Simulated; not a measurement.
# Mn2Se2, r2SCAN: a self-consistent calculation at fixed positions

Program: an electronic-structure code (development build), plane waves with its own PAW datasets. The cell is a known structure type with other elements put in, at an estimated volume. It was generated, and needn't be a real material.

## Input

Lengths are in Å, energies in eV and positions fractional. Keys for the starting density, mixing and convergence are left out.

```yaml
crystal:
  lattice:
    - [5.48003198, 2.74001599, 2.74001599]
    - [2.74001599, 5.48003198, 2.74001599]
    - [2.74001599, 2.74001599, 5.48003198]
  atoms:
    - { symbol: Mn, position: [0.0, 0.0, 0.0], spin: 5.0 }
    - { symbol: Mn, position: [0.5, 0.5, 0.5], spin: -5.0 }
    - { symbol: Se, position: [0.25, 0.25, 0.25] }
    - { symbol: Se, position: [0.75, 0.75, 0.75] }
kpoints:
  mp_grid: { grid: [5, 5, 5], shift: [0.5, 0.5, 0.5] }
magnetization:
  spin_polarized: true
scf:
  occupations: { method: gaussian, width: 0.0101 }
hamiltonian:
  pseudopotentials: { kind: paw }
  xc: r2scan
basis:
  ecutwfc: 500
```

## Result

- Free energy: -18767.8262 eV per cell, -4691.9565 eV per atom (its zero depends on the PAW datasets)
- Energy extrapolated to zero smearing: -18767.8262 eV per cell
- Valence electrons: 62
- k-points at the start of the run: 19
- Spin: collinear
- Total spin moment of the cell: about 0.0 μB

Electrons near each atom are the smooth valence density's integral over a sphere (radii in Å: Mn 1.40, Se 1.40). The spheres may overlap, only waves up to 11 Å⁻¹ are summed, and the values aren't ionic charges. The spin moments are the program's own, from other spheres that don't overlap.

| Atom | Electrons | Spin moment, μB |
|---|---|---|
| Mn 1 | 13.80 | 4.41 |
| Mn 2 | 13.80 | -4.41 |
| Se 3 | 15.20 | 0.00 |
| Se 4 | 15.20 | 0.00 |

Long-wave Fourier components of the smooth valence density, as its integral over the cell times exp(-iG·r), in electrons:

| h k l | d, Å | Re | Im |
|---|---|---|---|
| 0 1 1 | 3.164 | -1.42 | 0.00 |
| 1 0 1 | 3.164 | -1.42 | 0.00 |
| 1 1 0 | 3.164 | -1.42 | 0.00 |
| 2 2 2 | 3.164 | -1.40 | 0.00 |
| 1 1 2 | 2.740 | 40.0 | 0.00 |
| 1 2 1 | 2.740 | 40.0 | 0.00 |
| 2 1 1 | 2.740 | 40.0 | 0.00 |
| 2 3 3 | 1.938 | 29.7 | 0.00 |
| 0 1 -1 | 1.938 | 29.7 | 0.00 |
| 1 0 -1 | 1.938 | 29.7 | 0.00 |
| 1 -1 0 | 1.938 | 29.7 | 0.00 |
| 3 2 3 | 1.938 | 29.7 | 0.00 |
| 3 3 2 | 1.938 | 29.7 | 0.00 |
| 0 0 2 | 1.652 | -0.26 | 0.00 |

This state isn't known to be the ground state.
